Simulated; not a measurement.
# Lu4S8Mg2, a composed functional: a self-consistent calculation at fixed positions

Program: an electronic-structure code (development build), plane waves with its own PAW datasets. The cell is disordered. It was generated, and needn't be a real material.

## Input

Lengths are in Å, energies in eV and positions fractional. Keys for the starting density, mixing and convergence are left out.

```yaml
crystal:
  lattice:
    - [7.372037, 0.901116, -0.7244]
    - [1.225232, 6.299725, 0.493889]
    - [0.420897, 1.453185, 7.653646]
  atoms:
    - { symbol: Lu, position: [0.05503, 0.619013, 0.162772] }
    - { symbol: Lu, position: [0.488781, 0.745529, 0.201133] }
    - { symbol: Lu, position: [0.116821, 0.200021, 0.936285] }
    - { symbol: Lu, position: [0.327858, 0.469982, 0.580894] }
    - { symbol: S, position: [0.045652, 0.187717, 0.441508] }
    - { symbol: S, position: [0.872753, 0.074525, 0.223698] }
    - { symbol: S, position: [0.673717, 0.52095, 0.823609] }
    - { symbol: S, position: [0.383982, 0.928945, 0.517258] }
    - { symbol: S, position: [0.658002, 0.073247, 0.461462] }
    - { symbol: S, position: [0.781678, 0.539753, 0.507015] }
    - { symbol: S, position: [0.81833, 0.165957, 0.699969] }
    - { symbol: S, position: [0.309779, 0.719346, 0.860581] }
    - { symbol: Mg, position: [0.560552, 0.965273, 0.808093] }
    - { symbol: Mg, position: [0.936989, 0.730509, 0.708134] }
kpoints:
  mp_grid: { grid: [3, 3, 3], shift: [0.5, 0.0, 0.5] }
magnetization:
  spin_polarized: false
scf:
  occupations: { method: fermi_dirac }
  lower_state_search: "off"
hamiltonian:
  pseudopotentials: { kind: paw }
  xc: { exchange: { b88: 0.15, rpbe: 0.85 }, correlation: lda }
basis:
  ecutwfc: 420
```

## Result

- Free energy: -70579.9204 eV per cell, -5041.4229 eV per atom (its zero depends on the PAW datasets)
- Energy extrapolated to zero smearing: -70579.7377 eV per cell
- Valence electrons: 168
- k-points at the start of the run: 14
- Spin: not polarised

Electrons near each atom are the smooth valence density's integral over a sphere (radii in Å: Lu 1.40, S 1.32, Mg 1.40). The spheres may overlap, only waves up to 11 Å⁻¹ are summed, and the values aren't ionic charges.

| Atom | Electrons |
|---|---|
| Lu 1 | 22.67 |
| Lu 2 | 22.68 |
| Lu 3 | 22.70 |
| Lu 4 | 22.69 |
| S 5 | 5.15 |
| S 6 | 5.20 |
| S 7 | 5.25 |
| S 8 | 5.25 |
| S 9 | 5.25 |
| S 10 | 5.28 |
| S 11 | 5.36 |
| S 12 | 5.28 |
| Mg 13 | 8.96 |
| Mg 14 | 8.89 |

Long-wave Fourier components of the smooth valence density, as its integral over the cell times exp(-iG·r), in electrons:

| h k l | d, Å | Re | Im |
|---|---|---|---|
| 0 0 1 | 7.473 | 5.52 | 2.33 |
| 1 0 0 | 7.080 | 5.59 | -25.2 |
| 0 1 0 | 5.885 | -17.2 | 18.3 |
| 1 1 0 | 5.449 | -11.6 | -4.32 |
| 0 1 1 | 5.444 | 40.0 | 9.25 |
| 1 0 -1 | 5.442 | 21.0 | -5.12 |
| 1 0 1 | 4.882 | 21.4 | -7.12 |
| 1 1 1 | 4.843 | -22.1 | -29.1 |
| 0 1 -1 | 4.088 | -15.1 | -2.27 |
| 1 1 -1 | 4.064 | -3.66 | -24.4 |
| 1 -1 0 | 3.953 | -0.53 | 39.4 |
| 1 -1 -1 | 3.930 | -11.3 | -19.7 |
| 0 0 2 | 3.736 | -9.80 | -22.7 |
| 0 1 2 | 3.666 | 29.7 | -7.67 |

This state isn't known to be the ground state.
